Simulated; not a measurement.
# Sn2Li2Mg2Pd2, PBE: a self-consistent calculation at fixed positions

Program: an electronic-structure code (development build), plane waves with its own PAW datasets. The cell is strained, with displaced atoms. It was generated, and needn't be a real material.

## Input

Lengths are in Å, energies in eV and positions fractional. Keys for the starting density, mixing and convergence are left out.

```yaml
crystal:
  lattice:
    - [-3.226265, -0.031159, 3.206236]
    - [3.20161, 0.022379, 3.181582]
    - [0.053538, 6.577525, -0.008779]
  atoms:
    - { symbol: Sn, position: [0.97861, 0.009769, 0.039361] }
    - { symbol: Sn, position: [0.506351, 0.46637, 0.460659] }
    - { symbol: Li, position: [0.999922, 0.504413, 0.752685] }
    - { symbol: Li, position: [0.482086, 0.984079, 0.230903] }
    - { symbol: Mg, position: [0.976341, 0.959748, 0.553968] }
    - { symbol: Mg, position: [0.510491, 0.589601, 0.99538] }
    - { symbol: Pd, position: [0.022591, 0.441311, 0.240446], spin: 1, spin_axis: [-0.57186, -0.32783, 0.752] }
    - { symbol: Pd, position: [0.51225, 0.9282, 0.739374], spin: 1, spin_axis: [-0.92035, 0.25672, 0.29505] }
kpoints:
  mp_grid: { grid: [4, 4, 3], shift: [0.0, 0.5, 0.0] }
magnetization:
  noncollinear: true
  spin_orbit: false
scf:
  occupations: { method: gaussian, width: 0.0571 }
hamiltonian:
  pseudopotentials: { kind: paw }
  xc: pbe
basis:
  ecutwfc: 420
```

## Result

- Free energy: -30253.6274 eV per cell, -3781.7034 eV per atom (its zero depends on the PAW datasets)
- Energy extrapolated to zero smearing: -30253.6231 eV per cell
- Valence electrons: 90
- k-points at the start of the run: 24
- Spin: spinor wavefunctions, with every site's spin moment under 0.01 μB

Electrons near each atom are the smooth valence density's integral over a sphere (radii in Å: Sn 1.40, Li 1.40, Mg 1.40, Pd 1.40). The spheres may overlap, only waves up to 11 Å⁻¹ are summed, and the values aren't ionic charges.

| Atom | Electrons |
|---|---|
| Sn 1 | 12.49 |
| Sn 2 | 12.35 |
| Li 3 | 2.82 |
| Li 4 | 3.04 |
| Mg 5 | 9.08 |
| Mg 6 | 9.28 |
| Pd 7 | 17.53 |
| Pd 8 | 17.43 |

Long-wave Fourier components of the smooth valence density, as the integral over the cell of the density times exp(-iG·r), in electrons:

| h k l | d, Å | Re | Im |
|---|---|---|---|
| 0 0 1 | 6.577 | 0.79 | -2.70 |
| 1 0 0 | 4.548 | -0.28 | 2.44 |
| 0 1 0 | 4.513 | 0.78 | 5.06 |
| 1 0 -1 | 3.765 | 8.38 | 20.5 |
| 0 1 1 | 3.738 | -8.61 | 25.9 |
| 1 0 1 | 3.717 | 1.88 | -20.2 |
| 0 1 -1 | 3.705 | 15.5 | -19.7 |
| 0 0 2 | 3.288 | -0.08 | -7.80 |
| 1 -1 0 | 3.213 | 5.33 | 14.5 |
| 1 1 0 | 3.194 | 2.47 | -6.97 |
| 1 -1 -1 | 2.906 | -0.39 | 8.57 |
| 1 1 -1 | 2.876 | -1.39 | -6.28 |
| 1 1 1 | 2.870 | 0.28 | -8.40 |
| 1 -1 1 | 2.869 | -0.64 | 6.18 |

This state isn't known to be the ground state.
